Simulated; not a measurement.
# TiCaF6, a composed functional: a self-consistent calculation at fixed positions

Program: an electronic-structure code (development build), plane waves with its own PAW datasets. The cell is a known structure type with other elements put in, at an estimated volume. It was generated, and needn't be a real material.

## Input

Lengths are in Å, energies in eV and positions fractional. Keys for the starting density, mixing and convergence are left out.

```yaml
crystal:
  lattice:
    - [2.71876822, 4.70904298, 0.0]
    - [-2.71876822, 4.70904298, 0.0]
    - [0.0, -3.13936199, 4.80744039]
  atoms:
    - { symbol: Ti, position: [0.0, 0.0, 0.0] }
    - { symbol: Ca, position: [0.5, 0.5, 0.5] }
    - { symbol: F, position: [0.22, 0.63, 0.775] }
    - { symbol: F, position: [0.925, 0.22, 0.775] }
    - { symbol: F, position: [0.63, 0.925, 0.775] }
    - { symbol: F, position: [0.78, 0.37, 0.225] }
    - { symbol: F, position: [0.075, 0.78, 0.225] }
    - { symbol: F, position: [0.37, 0.075, 0.225] }
kpoints:
  mp_grid: { grid: [3, 3, 2], shift: [0, 0, 0] }
magnetization:
  spin_polarized: false
scf:
  occupations: { method: gaussian, width: 0.0645 }
hamiltonian:
  pseudopotentials: { kind: paw }
  xc: { exchange: pbe, correlation: pbe, exx: { coeff: 0.35 } }
basis:
  ecutwfc: 420
```

## Result

The hybrid ran on the mesh above. Its free energy and density were then corrected to a 4×4×4 mesh, by adding the change that a PBE run showed between the two meshes.

- Free energy: -9179.6918 eV per cell, -1147.4615 eV per atom (its zero depends on the PAW datasets)
- Valence electrons: 64
- k-points at the start of the run: 10
- Spin: not polarised

Electrons near each atom are the smooth valence density's integral over a sphere (radii in Å: Ti 1.40, Ca 1.40, F 0.96). The spheres may overlap, only waves up to 11 Å⁻¹ are summed, and the values aren't ionic charges.

| Atom | Electrons |
|---|---|
| Ti 1 | 11.55 |
| Ca 2 | 8.36 |
| F 3 | 6.76 |
| F 4 | 6.76 |
| F 5 | 6.76 |
| F 6 | 6.76 |
| F 7 | 6.76 |
| F 8 | 6.76 |

Long-wave Fourier components of the smooth valence density, as its integral over the cell times exp(-iG·r), in electrons:

| h k l | d, Å | Re | Im |
|---|---|---|---|
| 0 0 1 | 4.807 | 7.76 | 0.00 |
| 0 1 0 | 4.476 | 6.65 | 0.00 |
| 1 0 0 | 4.476 | 6.65 | 0.00 |
| 1 1 -1 | 4.476 | 6.65 | 0.00 |
| 0 1 -1 | 3.943 | 18.1 | 0.00 |
| 1 0 -1 | 3.943 | 18.1 | 0.00 |
| 1 1 0 | 3.943 | 18.1 | 0.00 |
| 0 1 1 | 2.863 | 10.6 | 0.00 |
| 1 0 1 | 2.863 | 10.6 | 0.00 |
| 1 1 -2 | 2.863 | 10.6 | 0.00 |
| 1 2 -1 | 2.719 | -3.04 | 0.00 |
| 2 1 -1 | 2.719 | -3.04 | 0.00 |
| 1 -1 0 | 2.719 | -3.04 | 0.00 |
| 0 1 -2 | 2.460 | -1.89 | 0.00 |

This state isn't known to be the ground state.
